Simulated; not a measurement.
# CoCeGe3, PBE: a self-consistent calculation at fixed positions

Program: an electronic-structure code (development build), plane waves with its own PAW datasets. The cell is strained, with displaced atoms. It was generated, and needn't be a real material.

## Input

Lengths are in Å, energies in eV and positions fractional. Keys for the starting density, mixing and convergence are left out.

```yaml
crystal:
  lattice:
    - [0.033694, 4.329355, 0.014149]
    - [4.312424, 0.033694, 0.00373]
    - [2.168814, 2.165424, -4.937193]
  atoms:
    - { symbol: Co, position: [0.010781, 0.039509, 0.983093] }
    - { symbol: Ce, position: [0.344974, 0.288841, 0.346819] }
    - { symbol: Ge, position: [0.723393, 0.749391, 0.437291] }
    - { symbol: Ge, position: [0.590189, 0.096089, 0.829827] }
    - { symbol: Ge, position: [0.090465, 0.592509, 0.80584] }
kpoints:
  mp_grid: { grid: [5, 5, 4], shift: [0.5, 0.5, 0.5] }
magnetization:
  spin_polarized: false
scf:
  occupations: { method: fermi_dirac }
  lower_state_search: "off"
hamiltonian:
  pseudopotentials: { kind: paw }
  xc: pbe
basis:
  ecutwfc: 420
```

## Result

- Free energy: -24589.1033 eV per cell, -4917.8207 eV per atom (its zero depends on the PAW datasets)
- Energy extrapolated to zero smearing: -24589.0039 eV per cell
- Valence electrons: 71
- k-points at the start of the run: 50
- Spin: not polarised

Electrons near each atom are the smooth valence density's integral over a sphere (radii in Å: Co 1.39, Ce 1.40, Ge 1.40). The spheres may overlap, only waves up to 11 Å⁻¹ are summed, and the values aren't ionic charges.

| Atom | Electrons |
|---|---|
| Co 1 | 17.22 |
| Ce 2 | 9.39 |
| Ge 3 | 13.13 |
| Ge 4 | 13.08 |
| Ge 5 | 13.15 |

Long-wave Fourier components of the smooth valence density, as its integral over the cell times exp(-iG·r), in electrons:

| h k l | d, Å | Re | Im |
|---|---|---|---|
| 0 0 1 | 4.946 | 9.13 | 12.0 |
| 1 0 0 | 3.975 | 8.63 | 4.42 |
| 1 0 1 | 3.956 | 16.9 | -1.21 |
| 0 1 0 | 3.955 | 12.1 | 0.86 |
| 0 1 1 | 3.950 | 15.0 | -8.86 |
| 1 1 1 | 3.079 | 5.99 | 3.44 |
| 1 -1 0 | 3.031 | 6.96 | 1.78 |
| 1 0 -1 | 2.631 | 11.7 | -10.5 |
| 0 1 -1 | 2.621 | 11.9 | -11.3 |
| 1 1 0 | 2.621 | -7.07 | 13.7 |
| 0 1 2 | 2.617 | 11.6 | 6.54 |
| 1 0 2 | 2.615 | 5.00 | 5.57 |
| 1 1 2 | 2.607 | -2.58 | -27.3 |
| 1 -1 -1 | 2.589 | -5.52 | 22.0 |

This state isn't known to be the ground state.
